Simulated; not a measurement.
# Na2Pt2O4, revPBE: a self-consistent calculation at fixed positions

Program: an electronic-structure code (development build), plane waves with its own PAW datasets. The cell is a known structure type with other elements put in, then strained and with its atoms displaced. It was generated, and needn't be a real material.

## Input

Lengths are in Å, energies in eV and positions fractional. Keys for the starting density, mixing and convergence are left out.

```yaml
crystal:
  lattice:
    - [3.751432, 0.012209, -0.061747]
    - [1.857894, -5.210034, 0.18792]
    - [0.09011, 0.218735, -5.484857]
  atoms:
    - { symbol: Na, position: [0.324538, 0.371648, 0.746958] }
    - { symbol: Na, position: [0.689635, 0.625736, 0.242039] }
    - { symbol: Pt, position: [0.987096, 0.034967, 0.749931] }
    - { symbol: Pt, position: [0.020788, 0.969654, 0.25618] }
    - { symbol: O, position: [0.111662, 0.772387, 0.002844] }
    - { symbol: O, position: [0.883361, 0.238604, 0.496194] }
    - { symbol: O, position: [0.897264, 0.23581, 0.985892] }
    - { symbol: O, position: [0.124897, 0.772124, 0.501739] }
kpoints:
  mp_grid: { grid: [5, 4, 4], shift: [0.5, 0.5, 0.0] }
magnetization:
  spin_polarized: false
scf:
  occupations: { method: fermi_dirac }
  lower_state_search: "off"
hamiltonian:
  pseudopotentials: { kind: paw }
  xc: revpbe
basis:
  ecutwfc: 420
```

## Result

- Free energy: -30307.1228 eV per cell, -3788.3903 eV per atom (its zero depends on the PAW datasets)
- Energy extrapolated to zero smearing: -30306.9984 eV per cell
- Valence electrons: 78
- k-points at the start of the run: 40
- Spin: not polarised

Electrons near each atom are the smooth valence density's integral over a sphere (radii in Å: Na 1.40, Pt 1.40, O 0.95). The spheres may overlap, only waves up to 11 Å⁻¹ are summed, and the values aren't ionic charges.

| Atom | Electrons |
|---|---|
| Na 1 | 8.54 |
| Na 2 | 8.51 |
| Pt 3 | 18.96 |
| Pt 4 | 18.80 |
| O 5 | 6.01 |
| O 6 | 5.92 |
| O 7 | 6.11 |
| O 8 | 5.96 |

Long-wave Fourier components of the smooth valence density, as its integral over the cell times exp(-iG·r), in electrons:

| h k l | d, Å | Re | Im |
|---|---|---|---|
| 0 0 1 | 5.469 | -0.41 | 0.33 |
| 0 1 0 | 5.203 | 20.6 | -0.58 |
| 0 1 -1 | 3.933 | -16.8 | 0.31 |
| 0 1 1 | 3.625 | 15.1 | 0.34 |
| 1 0 0 | 3.533 | 32.9 | -0.73 |
| 1 1 0 | 3.523 | 33.1 | -1.57 |
| 1 0 1 | 3.050 | 9.76 | 0.16 |
| 1 1 1 | 2.965 | -11.0 | 0.17 |
| 1 1 -1 | 2.958 | 9.02 | -0.90 |
| 1 0 -1 | 2.892 | -9.58 | 0.70 |
| 0 0 2 | 2.734 | -15.9 | 0.58 |
| 0 2 0 | 2.602 | 1.10 | 0.44 |
| 1 -1 0 | 2.552 | 19.7 | -0.81 |
| 1 2 0 | 2.541 | 19.1 | -0.42 |

This state isn't known to be the ground state.
